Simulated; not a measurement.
# Si2O6Na4, a composed functional: a self-consistent calculation at fixed positions

Program: an electronic-structure code (development build), plane waves with its own PAW datasets. The cell is strained, with displaced atoms. It was generated, and needn't be a real material.

## Input

Lengths are in Å, energies in eV and positions fractional. Keys for the starting density, mixing and convergence are left out.

```yaml
crystal:
  lattice:
    - [-0.025977, 6.012319, 0.035552]
    - [5.313756, -3.028662, 0.091916]
    - [-0.101173, -0.028406, -4.858224]
  atoms:
    - { symbol: Si, position: [0.171239, 0.995347, 0.456971] }
    - { symbol: Si, position: [0.85626, 0.022051, 0.935818] }
    - { symbol: O, position: [0.425107, 0.280462, 0.500125] }
    - { symbol: O, position: [0.582235, 0.729774, 0.031453] }
    - { symbol: O, position: [0.173581, 0.739772, 0.486333] }
    - { symbol: O, position: [0.836401, 0.255428, 0.004737] }
    - { symbol: Na, position: [0.487964, 0.327982, 0.975646] }
    - { symbol: Na, position: [0.490922, 0.673009, 0.473868] }
    - { symbol: Na, position: [0.175762, 0.67659, 0.998029] }
    - { symbol: Na, position: [0.824492, 0.328528, 0.488579] }
    - { symbol: O, position: [0.080838, 0.998594, 0.109153] }
    - { symbol: O, position: [0.928352, 0.00442, 0.616706] }
kpoints:
  mp_grid: { grid: [4, 4, 4], shift: [0.5, 0.0, 0.0] }
magnetization:
  spin_polarized: false
scf:
  occupations: { method: fermi_dirac }
  lower_state_search: "off"
hamiltonian:
  pseudopotentials: { kind: paw }
  xc: { exchange: pbe, correlation: lyp }
basis:
  ecutwfc: 420
```

## Result

- Free energy: -10645.3133 eV per cell, -887.1094 eV per atom (its zero depends on the PAW datasets)
- Energy extrapolated to zero smearing: -10645.3133 eV per cell
- Valence electrons: 80
- k-points at the start of the run: 32
- Spin: not polarised

Electrons near each atom are the smooth valence density's integral over a sphere (radii in Å: Si 1.40, O 0.95, Na 1.40). The spheres may overlap, only waves up to 11 Å⁻¹ are summed, and the values aren't ionic charges.

| Atom | Electrons |
|---|---|
| Si 1 | 6.61 |
| Si 2 | 7.11 |
| O 3 | 5.79 |
| O 4 | 5.70 |
| O 5 | 5.84 |
| O 6 | 5.89 |
| Na 7 | 8.47 |
| Na 8 | 8.56 |
| Na 9 | 8.44 |
| Na 10 | 8.41 |
| O 11 | 5.92 |
| O 12 | 5.97 |

Long-wave Fourier components of the smooth valence density, as the integral over the cell of the density times exp(-iG·r), in electrons:

| h k l | d, Å | Re | Im |
|---|---|---|---|
| 0 1 0 | 5.297 | -1.13 | -0.12 |
| 1 -1 0 | 5.249 | 0.60 | 0.58 |
| 1 0 0 | 5.209 | -0.71 | -1.47 |
| 0 0 1 | 4.855 | 0.12 | -1.86 |
| 0 1 -1 | 3.656 | -2.24 | -0.76 |
| 1 0 -1 | 3.607 | 3.65 | -1.39 |
| 1 -1 1 | 3.582 | -0.20 | -0.25 |
| 1 -1 -1 | 3.546 | 2.23 | -1.85 |
| 0 1 1 | 3.507 | 3.67 | 0.66 |
| 1 0 1 | 3.498 | -2.22 | 0.19 |
| 1 -2 0 | 3.057 | 25.2 | 1.18 |
| 1 1 0 | 3.033 | 28.3 | -0.21 |
| 2 -1 0 | 3.006 | -24.2 | -0.39 |
| 0 2 0 | 2.649 | -21.4 | 0.21 |

This state isn't known to be the ground state.
